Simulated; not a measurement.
# Ho2Pt6, r2SCAN: a self-consistent calculation at fixed positions

Program: an electronic-structure code (development build), plane waves with its own PAW datasets. The cell matches entry 2310228 of the Crystallography Open Database, at 0.984 times its volume per atom.

## Input

Lengths are in Å, energies in eV and positions fractional. Keys for the starting density, mixing and convergence are left out.

```yaml
crystal:
  lattice:
    - [4.03552919, 4.03552919, 0.0]
    - [0.0, 4.03552919, 4.03552919]
    - [4.03552919, 0.0, 4.03552919]
  atoms:
    - { symbol: Ho, position: [0.0, 0.0, 0.0] }
    - { symbol: Ho, position: [0.5, 0.5, 0.5] }
    - { symbol: Pt, position: [0.0, 0.5, 0.0] }
    - { symbol: Pt, position: [0.5, 0.0, 0.5] }
    - { symbol: Pt, position: [0.0, 0.0, 0.5] }
    - { symbol: Pt, position: [0.5, 0.5, 0.0] }
    - { symbol: Pt, position: [0.0, 0.5, 0.5] }
    - { symbol: Pt, position: [0.5, 0.0, 0.0] }
kpoints:
  mp_grid: { grid: [4, 4, 4], shift: [0.0, 0.0, 0.0] }
magnetization:
  spin_polarized: true
scf:
  occupations: { method: fermi_dirac }
hamiltonian:
  pseudopotentials: { kind: paw }
  xc: r2scan
basis:
  ecutwfc: 500
```

## Result

- Free energy: -97893.3011 eV per cell, -12236.6626 eV per atom (its zero depends on the PAW datasets)
- Energy extrapolated to zero smearing: -97893.2235 eV per cell
- Valence electrons: 150
- k-points at the start of the run: 36 (the crystal's symmetry wasn't imposed)
- Spin: collinear
- Total spin moment of the cell: about 8.1 μB

Electrons near each atom are the smooth valence density's integral over a sphere (radii in Å: Ho 1.40, Pt 1.40). The spheres may overlap, only waves up to 11 Å⁻¹ are summed, and the values aren't ionic charges. The spin moments are the program's own, from other spheres that don't overlap.

| Atom | Electrons | Spin moment, μB |
|---|---|---|
| Ho 1 | 19.11 | 3.98 |
| Ho 2 | 19.11 | 3.98 |
| Pt 3 | 17.13 | 0.01 |
| Pt 4 | 17.13 | 0.01 |
| Pt 5 | 17.13 | 0.01 |
| Pt 6 | 17.13 | 0.01 |
| Pt 7 | 17.13 | 0.01 |
| Pt 8 | 17.13 | 0.01 |

Long-wave Fourier components of the smooth valence density, as its integral over the cell times exp(-iG·r), in electrons:

| h k l | d, Å | Re | Im |
|---|---|---|---|
| 0 1 1 | 4.035 | 4.93 | 0.00 |
| 1 0 1 | 4.035 | 4.93 | 0.00 |
| 1 1 0 | 4.035 | 4.93 | 0.00 |
| 0 1 -1 | 2.854 | 5.14 | 0.00 |
| 1 0 -1 | 2.854 | 5.15 | 0.00 |
| 1 1 2 | 2.854 | 5.15 | 0.00 |
| 1 2 1 | 2.854 | 5.14 | 0.00 |
| 1 -1 0 | 2.854 | 5.14 | 0.00 |
| 2 1 1 | 2.854 | 5.15 | 0.00 |
| 0 0 2 | 2.330 | 70.4 | 0.00 |
| 0 2 0 | 2.330 | 70.4 | 0.00 |
| 2 0 0 | 2.330 | 70.4 | 0.00 |
| 2 2 2 | 2.330 | 70.4 | 0.00 |
| 0 2 2 | 2.018 | 57.5 | 0.00 |

This state isn't known to be the ground state. An open f shell has many self-consistent states, and a run often ends in a higher one.
